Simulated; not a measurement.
# Si6Ir2, a composed functional: a self-consistent calculation at fixed positions

Program: an electronic-structure code (development build), plane waves with its own PAW datasets. The cell is strained, with displaced atoms. It was generated, and needn't be a real material.

## Input

Lengths are in Å, energies in eV and positions fractional. Keys for the starting density, mixing and convergence are left out.

```yaml
crystal:
  lattice:
    - [4.251798, -0.048263, 0.14789]
    - [-2.167696, 3.857229, 0.027241]
    - [0.225081, 0.177823, 6.484075]
  atoms:
    - { symbol: Si, position: [0.823422, 0.190277, 0.076084] }
    - { symbol: Si, position: [0.671913, 0.846024, 0.59008] }
    - { symbol: Si, position: [0.822388, 0.669278, 0.095855] }
    - { symbol: Si, position: [0.177822, 0.81625, 0.601955] }
    - { symbol: Si, position: [0.354668, 0.170257, 0.093487] }
    - { symbol: Si, position: [0.174701, 0.337038, 0.600138] }
    - { symbol: Ir, position: [0.337162, 0.699666, 0.248489] }
    - { symbol: Ir, position: [0.69427, 0.318586, 0.756689] }
kpoints:
  mp_grid: { grid: [5, 5, 3], shift: [0.5, 0.0, 0.5] }
magnetization:
  spin_polarized: false
scf:
  occupations: { method: gaussian, width: 0.0727 }
  lower_state_search: "off"
hamiltonian:
  pseudopotentials: { kind: paw }
  xc: { exchange: { rpbe: 0.8, pbe: 0.2 }, correlation: pbe }
basis:
  ecutwfc: 420
```

## Result

- Free energy: -27714.9237 eV per cell, -3464.3655 eV per atom (its zero depends on the PAW datasets)
- Energy extrapolated to zero smearing: -27714.9187 eV per cell
- Valence electrons: 58
- k-points at the start of the run: 38
- Spin: not polarised

Electrons near each atom are the smooth valence density's integral over a sphere (radii in Å: Si 1.40, Ir 1.40). The spheres may overlap, only waves up to 11 Å⁻¹ are summed, and the values aren't ionic charges.

| Atom | Electrons |
|---|---|
| Si 1 | 4.86 |
| Si 2 | 4.62 |
| Si 3 | 4.65 |
| Si 4 | 4.77 |
| Si 5 | 4.88 |
| Si 6 | 4.76 |
| Ir 7 | 16.66 |
| Ir 8 | 16.83 |

Long-wave Fourier components of the smooth valence density, as the integral over the cell of the density times exp(-iG·r), in electrons:

| h k l | d, Å | Re | Im |
|---|---|---|---|
| 0 0 1 | 6.465 | 1.05 | 0.40 |
| 0 1 0 | 3.828 | -7.33 | 0.40 |
| 1 -1 0 | 3.751 | -15.2 | 0.65 |
| 1 0 0 | 3.672 | -9.04 | 1.20 |
| 0 1 1 | 3.376 | 18.9 | -3.76 |
| 1 0 1 | 3.320 | -18.4 | 4.85 |
| 1 -1 1 | 3.296 | 13.6 | -3.30 |
| 0 0 2 | 3.233 | -18.1 | -6.71 |
| 0 1 -1 | 3.217 | -18.8 | -1.38 |
| 1 -1 -1 | 3.196 | -14.3 | -1.63 |
| 1 0 -1 | 3.080 | 16.6 | 0.13 |
| 0 1 2 | 2.540 | 7.11 | -1.12 |
| 1 0 2 | 2.539 | 6.45 | -0.94 |
| 1 -1 2 | 2.493 | 11.6 | -1.02 |

This state isn't known to be the ground state.
